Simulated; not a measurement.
# Si2F6H4Ti2Fe2, r2SCAN +U: a self-consistent calculation at fixed positions

Program: an electronic-structure code (development build), plane waves with its own PAW datasets. The cell is a stack of two films. It was generated, and needn't be a real material.

## Input

Lengths are in Å, energies in eV and positions fractional. Keys for the starting density, mixing and convergence are left out.

```yaml
crystal:
  lattice:
    - [4.701873, -0.017919, -0.015991]
    - [-0.596322, -4.858523, 0.10641]
    - [-0.02663, -0.175017, 7.597756]
  atoms:
    - { symbol: Si, position: [0.617989, 0.43531, 0.207986] }
    - { symbol: Si, position: [0.037094, 0.865642, 0.461336] }
    - { symbol: F, position: [0.752386, 0.209151, 0.06766] }
    - { symbol: F, position: [0.370319, 0.134306, 0.255225] }
    - { symbol: F, position: [0.41015, 0.569533, 0.050323] }
    - { symbol: F, position: [0.509437, 0.636098, 0.336989] }
    - { symbol: F, position: [0.857021, 0.292597, 0.3343] }
    - { symbol: F, position: [0.912773, 0.686741, 0.172164] }
    - { symbol: H, position: [0.073261, 0.228281, 0.837882] }
    - { symbol: Ti, position: [0.302269, 0.541065, 0.634227] }
    - { symbol: Ti, position: [0.846757, 0.962136, 0.646399] }
    - { symbol: H, position: [0.04638, 0.727696, 0.862612] }
    - { symbol: H, position: [0.552521, 0.276459, 0.651203] }
    - { symbol: H, position: [0.584819, 0.780048, 0.839886] }
    - { symbol: Fe, position: [0.78004, 0.45114, 0.860971] }
    - { symbol: Fe, position: [0.313964, 0.054153, 0.849072] }
kpoints:
  mp_grid: { grid: [4, 4, 3], shift: [0.0, 0.5, 0.0] }
magnetization:
  spin_polarized: false
scf:
  occupations: { method: fermi_dirac, width: 0.0208 }
  lower_state_search: "off"
hamiltonian:
  pseudopotentials: { kind: paw }
  xc: r2scan
  hubbard:
    projectors: all-electron-ortho-atomic
    sites:
      - { species: Fe, l: d, u_eff: 3.87 }
      - { species: Ti, l: d, u_eff: 3.12 }
basis:
  ecutwfc: 500
```

## Result

- Free energy: -20163.9847 eV per cell, -1260.2490 eV per atom (its zero depends on the PAW datasets)
- Energy extrapolated to zero smearing: -20163.9846 eV per cell
- Valence electrons: 110
- k-points at the start of the run: 24
- Spin: not polarised

Electrons near each atom are the smooth valence density's integral over a sphere (radii in Å: Si 1.40, F 0.96, H 0.66, Ti 1.40, Fe 1.40). The spheres may overlap, only waves up to 11 Å⁻¹ are summed, and the values aren't ionic charges.

| Atom | Electrons |
|---|---|
| Si 1 | 8.04 |
| Si 2 | 4.34 |
| F 3 | 6.84 |
| F 4 | 6.77 |
| F 5 | 6.81 |
| F 6 | 6.90 |
| F 7 | 6.85 |
| F 8 | 6.79 |
| H 9 | 0.78 |
| Ti 10 | 10.67 |
| Ti 11 | 11.43 |
| H 12 | 0.69 |
| H 13 | 0.66 |
| H 14 | 0.66 |
| Fe 15 | 15.64 |
| Fe 16 | 15.47 |

Eigenvalues of the Hubbard occupation matrices (for one spin):

- Ti 10 3d: 0.07 0.09 0.17 0.28 0.75
- Ti 11 3d: 0.06 0.09 0.32 0.48 0.67
- Fe 15 3d: 0.13 0.27 0.97 0.97 0.98
- Fe 16 3d: 0.14 0.30 0.97 0.98 0.98

Long-wave Fourier components of the smooth valence density, as its integral over the cell times exp(-iG·r), in electrons:

| h k l | d, Å | Re | Im |
|---|---|---|---|
| 0 0 1 | 7.592 | 11.9 | 10.5 |
| 0 1 0 | 4.857 | -8.62 | -6.70 |
| 1 0 0 | 4.669 | -5.95 | 7.72 |
| 0 1 1 | 4.177 | -3.82 | -1.82 |
| 0 1 -1 | 4.011 | -4.58 | -14.0 |
| 1 0 -1 | 3.980 | -10.4 | 0.70 |
| 1 0 1 | 3.974 | 0.80 | 7.68 |
| 0 0 2 | 3.796 | -16.9 | 7.04 |
| 1 -1 0 | 3.584 | -0.60 | -11.1 |
| 1 -1 -1 | 3.284 | -13.2 | -20.8 |
| 1 -1 1 | 3.199 | -5.38 | -18.4 |
| 1 1 0 | 3.184 | 9.67 | -9.67 |
| 0 1 2 | 3.058 | 7.44 | 2.89 |
| 1 1 1 | 2.966 | -2.80 | -14.7 |

This state isn't known to be the ground state.
